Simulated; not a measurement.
# Dy4In2Ge4, r2SCAN: a self-consistent calculation at fixed positions

Program: an electronic-structure code (development build), plane waves with its own PAW datasets. The cell is strained, with displaced atoms. It was generated, and needn't be a real material.

## Input

Lengths are in Å, energies in eV and positions fractional. Keys for the starting density, mixing and convergence are left out.

```yaml
crystal:
  lattice:
    - [7.282986, -0.002103, -0.000334]
    - [-0.002103, 7.421641, 0.024566]
    - [-0.000191, 0.014038, 4.108884]
  atoms:
    - { symbol: Dy, position: [0.206321, 0.708479, 0.546842] }
    - { symbol: Dy, position: [0.339088, 0.213219, 0.488565] }
    - { symbol: Dy, position: [0.858766, 0.345967, 0.514696] }
    - { symbol: Dy, position: [0.70777, 0.834311, 0.516008] }
    - { symbol: In, position: [0.999489, 0.997337, 0.993864] }
    - { symbol: In, position: [0.508816, 0.497093, 0.041983] }
    - { symbol: Ge, position: [0.386211, 0.842329, 0.960273] }
    - { symbol: Ge, position: [0.118901, 0.366926, 0.058141] }
    - { symbol: Ge, position: [0.617722, 0.139458, 0.944326] }
    - { symbol: Ge, position: [0.895963, 0.630893, 0.988727] }
kpoints:
  mp_grid: { grid: [3, 3, 5], shift: [0.0, 0.0, 0.5] }
magnetization:
  spin_polarized: false
scf:
  occupations: { method: fermi_dirac }
  lower_state_search: standard
hamiltonian:
  pseudopotentials: { kind: paw }
  xc: r2scan
basis:
  ecutwfc: 500
```

## Result

- Free energy: -70894.6934 eV per cell, -7089.4693 eV per atom (its zero depends on the PAW datasets)
- Energy extrapolated to zero smearing: -70894.1026 eV per cell
- Valence electrons: 162
- k-points at the start of the run: 23
- Spin: not polarised

Electrons near each atom are the smooth valence density's integral over a sphere (radii in Å: Dy 1.40, In 1.40, Ge 1.40). The spheres may overlap, only waves up to 11 Å⁻¹ are summed, and the values aren't ionic charges.

| Atom | Electrons |
|---|---|
| Dy 1 | 18.03 |
| Dy 2 | 17.92 |
| Dy 3 | 17.93 |
| Dy 4 | 17.86 |
| In 5 | 11.49 |
| In 6 | 11.52 |
| Ge 7 | 13.23 |
| Ge 8 | 13.23 |
| Ge 9 | 13.05 |
| Ge 10 | 13.16 |

Long-wave Fourier components of the smooth valence density, as its integral over the cell times exp(-iG·r), in electrons:

| h k l | d, Å | Re | Im |
|---|---|---|---|
| 0 1 0 | 7.421 | -3.78 | 1.35 |
| 1 0 0 | 7.283 | 2.44 | -1.28 |
| 1 -1 0 | 5.200 | -13.6 | 1.95 |
| 1 1 0 | 5.197 | -13.6 | 3.12 |
| 0 0 1 | 4.109 | 1.95 | 7.61 |
| 0 2 0 | 3.711 | -28.1 | 12.4 |
| 2 0 0 | 3.642 | -9.85 | 10.9 |
| 0 1 1 | 3.605 | -8.45 | 8.67 |
| 0 1 -1 | 3.584 | 7.63 | -5.73 |
| 1 0 -1 | 3.579 | 2.43 | 2.84 |
| 1 0 1 | 3.579 | -3.45 | -1.56 |
| 1 -2 0 | 3.307 | 11.4 | 7.70 |
| 1 2 0 | 3.306 | -1.23 | 19.6 |
| 2 -1 0 | 3.270 | -7.45 | 5.06 |

This state isn't known to be the ground state.
